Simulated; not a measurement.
# LuW3, a composed functional: a self-consistent calculation at fixed positions

Program: an electronic-structure code (development build), plane waves with its own PAW datasets. The cell is a known structure type with other elements put in, at an estimated volume. It was generated, and needn't be a real material.

## Input

Lengths are in Å, energies in eV and positions fractional. Keys for the starting density, mixing and convergence are left out.

```yaml
crystal:
  lattice:
    - [4.198223, 0.0, 0.0]
    - [0.0, 4.198223, 0.0]
    - [0.0, 0.0, 4.198223]
  atoms:
    - { symbol: Lu, position: [0.0, 0.0, 0.0] }
    - { symbol: W, position: [0.0, 0.5, 0.5] }
    - { symbol: W, position: [0.5, 0.0, 0.5] }
    - { symbol: W, position: [0.5, 0.5, 0.0] }
kpoints:
  mp_grid: { grid: [4, 4, 4], shift: [0.0, 0.0, 0.0] }
magnetization:
  spin_polarized: false
scf:
  occupations: { method: fermi_dirac }
  lower_state_search: "off"
hamiltonian:
  pseudopotentials: { kind: paw }
  xc: { exchange: { rpw86: 0.89, rpbe: 0.11 }, correlation: lyp }
basis:
  ecutwfc: 420
```

## Result

- Free energy: -46098.2733 eV per cell, -11524.5683 eV per atom (its zero depends on the PAW datasets)
- Energy extrapolated to zero smearing: -46098.1896 eV per cell
- Valence electrons: 67
- k-points at the start of the run: 10
- Spin: not polarised

Electrons near each atom are the smooth valence density's integral over a sphere (radii in Å: Lu 1.40, W 1.40). The spheres may overlap, only waves up to 11 Å⁻¹ are summed, and the values aren't ionic charges.

| Atom | Electrons |
|---|---|
| Lu 1 | 23.35 |
| W 2 | 12.39 |
| W 3 | 12.39 |
| W 4 | 12.39 |

Long-wave Fourier components of the smooth valence density, as its integral over the cell times exp(-iG·r), in electrons:

| h k l | d, Å | Re | Im |
|---|---|---|---|
| 0 0 1 | 4.198 | 10.4 | 0.00 |
| 0 1 0 | 4.198 | 10.4 | 0.00 |
| 1 0 0 | 4.198 | 10.4 | 0.00 |
| 0 1 1 | 2.969 | 9.88 | 0.00 |
| 0 1 -1 | 2.969 | 9.88 | 0.00 |
| 1 0 1 | 2.969 | 9.88 | 0.00 |
| 1 0 -1 | 2.969 | 9.88 | 0.00 |
| 1 1 0 | 2.969 | 9.88 | 0.00 |
| 1 -1 0 | 2.969 | 9.88 | 0.00 |
| 1 1 1 | 2.424 | 31.3 | 0.00 |
| 1 1 -1 | 2.424 | 31.3 | 0.00 |
| 1 -1 1 | 2.424 | 31.3 | 0.00 |
| 1 -1 -1 | 2.424 | 31.3 | 0.00 |
| 0 0 2 | 2.099 | 25.9 | 0.00 |

This state isn't known to be the ground state.
